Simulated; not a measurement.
# MoBrF, PBE: a self-consistent calculation at fixed positions

Program: an electronic-structure code (development build), plane waves with its own PAW datasets. The system is an isolated atom, molecule or cluster in a periodic box.

## Input

Lengths are in Å, energies in eV and positions fractional. Keys for the starting density, mixing and convergence are left out.

```yaml
crystal:
  lattice:
    - [16.185827, 0.0, 0.0]
    - [0.0, 16.185827, 0.0]
    - [0.0, 0.0, 16.185827]
  atoms:
    - { symbol: Mo, position: [0.5, 0.5, 0.5] }
    - { symbol: Br, position: [0.640578111, 0.5, 0.597523326] }
    - { symbol: F, position: [0.393312056, 0.5, 0.574012683] }
kpoints:
  mp_grid: { grid: [1, 1, 1], shift: [0.0, 0.0, 0.0] }
magnetization:
  spin_polarized: false
scf:
  occupations: { method: fermi_dirac }
  lower_state_search: "off"
hamiltonian:
  pseudopotentials: { kind: paw }
  xc: pbe
basis:
  ecutwfc: 420
```

## Result

- Free energy: -8541.7781 eV per cell, -2847.2594 eV per atom (its zero depends on the PAW datasets)
- Energy extrapolated to zero smearing: -8541.5107 eV per cell
- Valence electrons: 28
- k-points at the start of the run: 1
- Spin: not polarised

Electrons near each atom are the smooth valence density's integral over a sphere (radii in Å: Mo 1.40, Br 1.40, F 0.96). The spheres may overlap, only waves up to 11 Å⁻¹ are summed, and the values aren't ionic charges.

| Atom | Electrons |
|---|---|
| Mo 1 | 12.08 |
| Br 2 | 5.93 |
| F 3 | 6.58 |

Long-wave Fourier components of the smooth valence density, as its integral over the cell times exp(-iG·r), in electrons:

| h k l | d, Å | Re | Im |
|---|---|---|---|
| 0 0 1 | 16.186 | -25.3 | 7.29 |
| 0 1 0 | 16.186 | -27.4 | 0.00 |
| 1 0 0 | 16.186 | -23.3 | 0.93 |
| 0 1 1 | 11.445 | 24.8 | -7.13 |
| 0 1 -1 | 11.445 | 24.8 | 7.13 |
| 1 0 1 | 11.445 | 20.4 | -5.37 |
| 1 0 -1 | 11.445 | 22.4 | 4.69 |
| 1 1 0 | 11.445 | 22.8 | -0.80 |
| 1 -1 0 | 11.445 | 22.8 | -0.80 |
| 1 1 1 | 9.345 | -20.0 | 5.16 |
| 1 1 -1 | 9.345 | -21.8 | -4.68 |
| 1 -1 1 | 9.345 | -20.0 | 5.16 |
| 1 -1 -1 | 9.345 | -21.8 | -4.68 |
| 0 0 2 | 8.093 | 18.7 | -11.7 |

This state isn't known to be the ground state.
